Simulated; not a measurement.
# Zn2Ce2, PBE +U: a self-consistent calculation at fixed positions

Program: an electronic-structure code (development build), plane waves with its own PAW datasets. The cell matches entry 9008826 of the Crystallography Open Database, at 1.041 times its volume per atom.

## Input

Lengths are in Å, energies in eV and positions fractional. Keys for the starting density, mixing and convergence are left out.

```yaml
crystal:
  lattice:
    - [3.74975923, 3.74975923, 0.0]
    - [3.74975923, -3.74975923, 0.0]
    - [0.0, 0.0, 3.74975923]
  atoms:
    - { symbol: Zn, position: [0.0, 0.0, 0.0] }
    - { symbol: Zn, position: [0.5, 0.5, 0.0] }
    - { symbol: Ce, position: [0.0, 0.5, 0.5], spin: 1.0 }
    - { symbol: Ce, position: [0.5, 0.0, 0.5], spin: 1.0 }
kpoints:
  mp_grid: { grid: [4, 4, 5], shift: [0.5, 0.5, 0.5] }
magnetization:
  spin_polarized: true
scf:
  occupations: { method: cold, width: 0.0466 }
hamiltonian:
  pseudopotentials: { kind: paw }
  xc: pbe
  hubbard:
    projectors: all-electron-ortho-atomic
    sites: [{ species: Ce, l: f, u_eff: 6.81 }]
basis:
  ecutwfc: 420
```

## Result

- Free energy: -19788.8464 eV per cell, -4947.2116 eV per atom (its zero depends on the PAW datasets)
- Energy extrapolated to zero smearing: -19788.8465 eV per cell
- Valence electrons: 48
- k-points at the start of the run: 40 (the crystal's symmetry wasn't imposed)
- Spin: collinear
- Total spin moment of the cell: about 3.2 μB

Electrons near each atom are the smooth valence density's integral over a sphere (radii in Å: Zn 1.40, Ce 1.40). The spheres may overlap, only waves up to 11 Å⁻¹ are summed, and the values aren't ionic charges. The spin moments are the program's own, from other spheres that don't overlap.

| Atom | Electrons | Spin moment, μB |
|---|---|---|
| Zn 1 | 11.20 | 0.06 |
| Zn 2 | 11.20 | 0.06 |
| Ce 3 | 9.30 | 1.23 |
| Ce 4 | 9.30 | 1.23 |

Long-wave Fourier components of the smooth valence density, as its integral over the cell times exp(-iG·r), in electrons:

| h k l | d, Å | Re | Im |
|---|---|---|---|
| 0 0 1 | 3.750 | 6.40 | 0.00 |
| 1 1 0 | 3.750 | 6.40 | 0.00 |
| 1 -1 0 | 3.750 | 6.40 | 0.00 |
| 0 2 0 | 2.651 | 22.8 | 0.00 |
| 1 1 1 | 2.651 | 22.8 | 0.00 |
| 1 1 -1 | 2.651 | 22.8 | 0.00 |
| 1 -1 1 | 2.651 | 22.8 | 0.00 |
| 1 -1 -1 | 2.651 | 22.8 | 0.00 |
| 2 0 0 | 2.651 | 22.8 | 0.00 |
| 0 2 1 | 2.165 | 9.18 | 0.00 |
| 0 2 -1 | 2.165 | 9.12 | 0.00 |
| 2 0 1 | 2.165 | 9.18 | 0.00 |
| 2 0 -1 | 2.165 | 9.18 | 0.00 |
| 0 0 2 | 1.875 | 14.4 | 0.00 |

This state isn't known to be the ground state. An open f shell has many self-consistent states, and a run often ends in a higher one.
